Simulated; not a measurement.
# Cl8Ga2Sc3Na, a composed functional: a self-consistent calculation at fixed positions

Program: an electronic-structure code (development build), plane waves with its own PAW datasets. The cell is a known structure type with other elements put in, at an estimated volume, with no exact symmetry. It was generated, and needn't be a real material.

## Input

Lengths are in Å, energies in eV and positions fractional. Keys for the starting density, mixing and convergence are left out.

```yaml
crystal:
  lattice:
    - [7.93207027, -0.11642707, -0.04067325]
    - [-4.06686401, 7.02560523, -0.14160165]
    - [-0.03278087, -0.1507074, 6.41535541]
  atoms:
    - { symbol: Cl, position: [0.333925, 0.639104, 0.783072] }
    - { symbol: Cl, position: [0.695944, 0.305588, 0.219981] }
    - { symbol: Cl, position: [0.664837, 0.823963, 0.256073] }
    - { symbol: Cl, position: [0.164146, 0.85476, 0.224913] }
    - { symbol: Cl, position: [0.218519, 0.369777, 0.229372] }
    - { symbol: Cl, position: [0.83196, 0.615214, 0.760422] }
    - { symbol: Cl, position: [0.800951, 0.174562, 0.733411] }
    - { symbol: Cl, position: [0.362627, 0.187947, 0.788201] }
    - { symbol: Ga, position: [0.334408, 0.692501, 0.411918] }
    - { symbol: Ga, position: [0.67112, 0.386936, 0.585328] }
    - { symbol: Sc, position: [0.487912, 0.993836, 0.967593] }
    - { symbol: Sc, position: [0.012897, 0.512534, 0.972941] }
    - { symbol: Sc, position: [0.469322, 0.459086, 0.0434] }
    - { symbol: Na, position: [0.033443, 0.013915, 0.46638] }
kpoints:
  mp_grid: { grid: [3, 3, 3], shift: [0.5, 0.0, 0.0] }
magnetization:
  spin_polarized: false
scf:
  occupations: { method: fermi_dirac }
  lower_state_search: "off"
hamiltonian:
  pseudopotentials: { kind: paw }
  xc: { exchange: slater, correlation: pbe }
basis:
  ecutwfc: 420
```

## Result

- Free energy: -23220.4856 eV per cell, -1658.6061 eV per atom (its zero depends on the PAW datasets)
- Energy extrapolated to zero smearing: -23220.2949 eV per cell
- Valence electrons: 124
- k-points at the start of the run: 14
- Spin: not polarised

Electrons near each atom are the smooth valence density's integral over a sphere (radii in Å: Cl 1.28, Ga 1.40, Sc 1.40, Na 1.40). The spheres may overlap, only waves up to 11 Å⁻¹ are summed, and the values aren't ionic charges.

| Atom | Electrons |
|---|---|
| Cl 1 | 6.22 |
| Cl 2 | 6.18 |
| Cl 3 | 6.14 |
| Cl 4 | 6.16 |
| Cl 5 | 6.33 |
| Cl 6 | 6.47 |
| Cl 7 | 6.15 |
| Cl 8 | 6.23 |
| Ga 9 | 11.89 |
| Ga 10 | 12.53 |
| Sc 11 | 9.47 |
| Sc 12 | 9.55 |
| Sc 13 | 9.81 |
| Na 14 | 8.22 |

Long-wave Fourier components of the smooth valence density, as its integral over the cell times exp(-iG·r), in electrons:

| h k l | d, Å | Re | Im |
|---|---|---|---|
| 1 -1 0 | 6.979 | -13.9 | -5.14 |
| 0 1 0 | 6.959 | -17.4 | -0.95 |
| 1 0 0 | 6.804 | -16.0 | -3.94 |
| 0 0 1 | 6.410 | 4.52 | -1.21 |
| 0 1 -1 | 4.829 | -16.4 | 0.88 |
| 1 -1 1 | 4.753 | 3.14 | -6.42 |
| 1 0 -1 | 4.743 | 4.90 | -3.98 |
| 1 -1 -1 | 4.689 | -19.2 | 6.86 |
| 0 1 1 | 4.608 | 4.37 | -7.94 |
| 1 0 1 | 4.591 | -18.4 | -4.65 |
| 1 -2 0 | 4.057 | 18.5 | 7.57 |
| 2 -1 0 | 3.965 | 18.4 | -5.62 |
| 1 1 0 | 3.954 | 19.6 | -0.67 |
| 2 -2 0 | 3.489 | 2.28 | -4.80 |

This state isn't known to be the ground state.
